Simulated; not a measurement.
# Ni6Nb2, a composed functional: a self-consistent calculation at fixed positions

Program: an electronic-structure code (development build), plane waves with its own PAW datasets. The cell is a slab in vacuum. It was generated, and needn't be a real material.

## Input

Lengths are in Å, energies in eV and positions fractional. Keys for the starting density, mixing and convergence are left out.

```yaml
crystal:
  lattice:
    - [4.663541, 0.0, 0.0]
    - [-0.01618, -6.85755, 0.0]
    - [0.0, 0.0, 19.42012969]
  atoms:
    - { symbol: Ni, position: [0.826165, 0.096419, 0.47827255] }
    - { symbol: Ni, position: [0.857141, 0.388387, 0.56230982] }
    - { symbol: Ni, position: [0.186619, 0.60831, 0.47392042] }
    - { symbol: Ni, position: [0.180599, 0.888568, 0.55603097] }
    - { symbol: Nb, position: [0.324388, 0.944719, 0.43769018] }
    - { symbol: Nb, position: [0.67227, 0.45113, 0.43822707] }
    - { symbol: Ni, position: [0.692517, 0.740403, 0.52090807] }
    - { symbol: Ni, position: [0.35642, 0.247143, 0.52197015] }
kpoints:
  mp_grid: { grid: [4, 3, 1], shift: [0.5, 0.5, 0.0] }
magnetization:
  spin_polarized: false
scf:
  occupations: { method: fermi_dirac }
  lower_state_search: "off"
hamiltonian:
  pseudopotentials: { kind: paw }
  xc: { exchange: r2scan, correlation: pbe }
efield:
  axis: 3
  dipole_correction: true
  amplitude: -0.203
basis:
  ecutwfc: 500
```

## Result

- Free energy: -44182.5878 eV per cell, -5522.8235 eV per atom (its zero depends on the PAW datasets)
- Energy extrapolated to zero smearing: -44182.4097 eV per cell
- Valence electrons: 134
- k-points at the start of the run: 6
- Spin: not polarised

Electrons near each atom are the smooth valence density's integral over a sphere (radii in Å: Ni 1.38, Nb 1.40). The spheres may overlap, only waves up to 11 Å⁻¹ are summed, and the values aren't ionic charges.

| Atom | Electrons |
|---|---|
| Ni 1 | 17.55 |
| Ni 2 | 17.27 |
| Ni 3 | 17.61 |
| Ni 4 | 17.41 |
| Nb 5 | 11.13 |
| Nb 6 | 11.12 |
| Ni 7 | 17.47 |
| Ni 8 | 17.44 |

Long-wave Fourier components of the smooth valence density, as the integral over the cell of the density times exp(-iG·r), in electrons:

| h k l | d, Å | Re | Im |
|---|---|---|---|
| 0 0 1 | 19.420 | -128 | 2.83 |
| 0 0 2 | 9.710 | 110 | -5.70 |
| 0 1 0 | 6.858 | -0.10 | 1.41 |
| 0 0 3 | 6.473 | -85.1 | 8.36 |
| 0 1 1 | 6.466 | 0.98 | -1.75 |
| 0 1 -1 | 6.466 | -1.26 | -1.20 |
| 0 1 2 | 5.601 | -1.18 | 2.01 |
| 0 1 -2 | 5.601 | 2.74 | 1.26 |
| 0 0 4 | 4.855 | 57.3 | -10.3 |
| 0 1 3 | 4.707 | 0.70 | -1.98 |
| 0 1 -3 | 4.707 | -3.97 | -1.63 |
| 1 0 0 | 4.663 | 5.85 | -0.20 |
| 1 0 1 | 4.535 | -5.90 | 5.20 |
| 1 0 -1 | 4.535 | -4.79 | -4.82 |

This state isn't known to be the ground state. Spin polarisation was switched off, and a magnetic state may lie much lower.
